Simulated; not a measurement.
# C6CoBa2, PBE: a self-consistent calculation at fixed positions

Program: an electronic-structure code (development build), plane waves with its own PAW datasets. The cell is a crystal's, with a point defect. It was generated, and needn't be a real material.

## Input

Lengths are in Å, energies in eV and positions fractional. Keys for the starting density, mixing and convergence are left out.

```yaml
crystal:
  lattice:
    - [2.735023, 4.818041, -0.026474]
    - [-2.715787, 4.806936, 0.058643]
    - [-0.071652, 0.015635, 4.588635]
  atoms:
    - { symbol: C, position: [0.283266, 0.863135, 0.517592] }
    - { symbol: C, position: [0.846728, 0.845249, 0.477589] }
    - { symbol: C, position: [0.863618, 0.279951, 0.491777] }
    - { symbol: Co, position: [0.002861, 0.997151, 0.732001] }
    - { symbol: Ba, position: [0.3192, 0.349303, 0.48845] }
    - { symbol: Ba, position: [0.680594, 0.645411, 0.993842] }
    - { symbol: C, position: [0.677203, 0.164991, 0.006003] }
    - { symbol: C, position: [0.149408, 0.177087, 0.988756] }
    - { symbol: C, position: [0.1566, 0.722885, 0.005579] }
kpoints:
  mp_grid: { grid: [4, 4, 4], shift: [0.5, 0.5, 0.0] }
magnetization:
  spin_polarized: false
scf:
  occupations: { method: gaussian, width: 0.1439 }
  lower_state_search: "off"
hamiltonian:
  pseudopotentials: { kind: paw }
  xc: pbe
basis:
  ecutwfc: 420
```

## Result

- Free energy: -18511.3269 eV per cell, -2056.8141 eV per atom (its zero depends on the PAW datasets)
- Energy extrapolated to zero smearing: -18511.3032 eV per cell
- Valence electrons: 61
- k-points at the start of the run: 32
- Spin: not polarised

Electrons near each atom are the smooth valence density's integral over a sphere (radii in Å: C 1.06, Co 1.39, Ba 1.40). The spheres may overlap, only waves up to 11 Å⁻¹ are summed, and the values aren't ionic charges.

| Atom | Electrons |
|---|---|
| C 1 | 3.62 |
| C 2 | 3.37 |
| C 3 | 3.58 |
| Co 4 | 19.09 |
| Ba 5 | 7.56 |
| Ba 6 | 7.55 |
| C 7 | 3.29 |
| C 8 | 3.34 |
| C 9 | 3.48 |

Long-wave Fourier components of the smooth valence density, as its integral over the cell times exp(-iG·r), in electrons:

| h k l | d, Å | Re | Im |
|---|---|---|---|
| 1 1 0 | 4.812 | 14.2 | -0.14 |
| 1 0 0 | 4.750 | 14.9 | -0.71 |
| 0 1 0 | 4.733 | 13.0 | -0.40 |
| 0 0 1 | 4.587 | -1.58 | 14.0 |
| 0 1 1 | 3.345 | -2.70 | 16.4 |
| 1 0 -1 | 3.340 | -2.92 | -8.87 |
| 1 1 1 | 3.332 | -0.38 | 9.26 |
| 1 1 -1 | 3.309 | -2.62 | -17.0 |
| 1 0 1 | 3.261 | -1.62 | 16.7 |
| 0 1 -1 | 3.245 | -1.71 | -10.2 |
| 2 1 0 | 2.770 | 14.0 | -1.14 |
| 1 2 0 | 2.760 | 14.3 | 1.00 |
| 1 -1 0 | 2.724 | 14.0 | -0.80 |
| 2 2 0 | 2.406 | 5.17 | 0.10 |

This state isn't known to be the ground state.
